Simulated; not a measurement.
# Sr2MoCrO6, PBE +U: a self-consistent calculation at fixed positions

Program: an electronic-structure code (development build), plane waves with its own PAW datasets. The cell is a known structure type with other elements put in, at an estimated volume. It was generated, and needn't be a real material.

## Input

Lengths are in Å, energies in eV and positions fractional. Keys for the starting density, mixing and convergence are left out.

```yaml
crystal:
  lattice:
    - [-0.001457, 5.560736, 0.0]
    - [5.559408, 0.0, 0.0]
    - [2.779664, 2.778845, -3.955163]
  atoms:
    - { symbol: Sr, position: [0.25154, 0.7515, 0.4998] }
    - { symbol: Sr, position: [0.74846, 0.2485, 0.5002] }
    - { symbol: Mo, position: [0.0, 0.0, 0.0], spin: 2.0 }
    - { symbol: Cr, position: [0.5, 0.5, 0.0], spin: -3.0 }
    - { symbol: O, position: [0.23148, 0.2408, 0.50606] }
    - { symbol: O, position: [0.76852, 0.7592, 0.49394] }
    - { symbol: O, position: [0.2188, 0.25862, 0.01536] }
    - { symbol: O, position: [0.7812, 0.74138, 0.98464] }
    - { symbol: O, position: [0.26686, 0.77728, 0.0164] }
    - { symbol: O, position: [0.73314, 0.22272, 0.9836] }
kpoints:
  mp_grid: { grid: [4, 4, 5], shift: [0.0, 0.0, 0.0] }
magnetization:
  spin_polarized: true
scf:
  occupations: { method: fermi_dirac, width: 0.026 }
hamiltonian:
  pseudopotentials: { kind: paw }
  xc: pbe
  hubbard:
    projectors: all-electron-ortho-atomic
    sites:
      - { species: Cr, l: d, u: 7.53, j: 0.66 }
      - { species: Mo, l: d, u: 3.27, j: 0.84 }
    double_counting: amf
total_charge: 2
basis:
  ecutwfc: 420
```

## Result

- Free energy: -18862.1636 eV per cell, -1886.2164 eV per atom (its zero depends on the PAW datasets)
- Energy extrapolated to zero smearing: -18862.1560 eV per cell
- Valence electrons: 82
- k-points at the start of the run: 42
- Spin: collinear
- Total spin moment of the cell: about 0.0 μB

Electrons near each atom are the smooth valence density's integral over a sphere (radii in Å: Sr 1.40, Mo 1.40, Cr 1.40, O 0.95). The spheres may overlap, only waves up to 11 Å⁻¹ are summed, and the values aren't ionic charges. The spin moments are the program's own, from other spheres that don't overlap.

| Atom | Electrons | Spin moment, μB |
|---|---|---|
| Sr 1 | 7.97 | 0.00 |
| Sr 2 | 7.97 | 0.00 |
| Mo 3 | 13.32 | -0.06 |
| Cr 4 | 13.64 | -0.57 |
| O 5 | 5.63 | 0.13 |
| O 6 | 5.63 | 0.13 |
| O 7 | 5.64 | 0.11 |
| O 8 | 5.64 | 0.11 |
| O 9 | 5.65 | 0.10 |
| O 10 | 5.65 | 0.10 |

Long-wave Fourier components of the smooth valence density, as its integral over the cell times exp(-iG·r), in electrons:

| h k l | d, Å | Re | Im |
|---|---|---|---|
| 1 0 0 | 4.550 | 1.01 | 0.00 |
| 0 1 1 | 4.549 | -0.08 | 0.00 |
| 1 0 1 | 4.548 | -2.95 | 0.00 |
| 0 1 0 | 4.548 | 0.94 | 0.00 |
| 0 0 1 | 3.955 | 17.9 | 0.00 |
| 1 -1 0 | 3.932 | 17.5 | 0.00 |
| 1 1 1 | 3.931 | 17.1 | 0.00 |
| 1 -1 -1 | 2.789 | 15.3 | 0.00 |
| 1 1 0 | 2.788 | 15.5 | 0.00 |
| 1 -1 1 | 2.788 | 15.5 | 0.00 |
| 1 1 2 | 2.788 | 14.6 | 0.00 |
| 2 0 1 | 2.780 | 16.2 | 0.00 |
| 0 2 1 | 2.780 | 16.5 | 0.00 |
| 1 0 -1 | 2.383 | -1.07 | 0.00 |

This state isn't known to be the ground state.
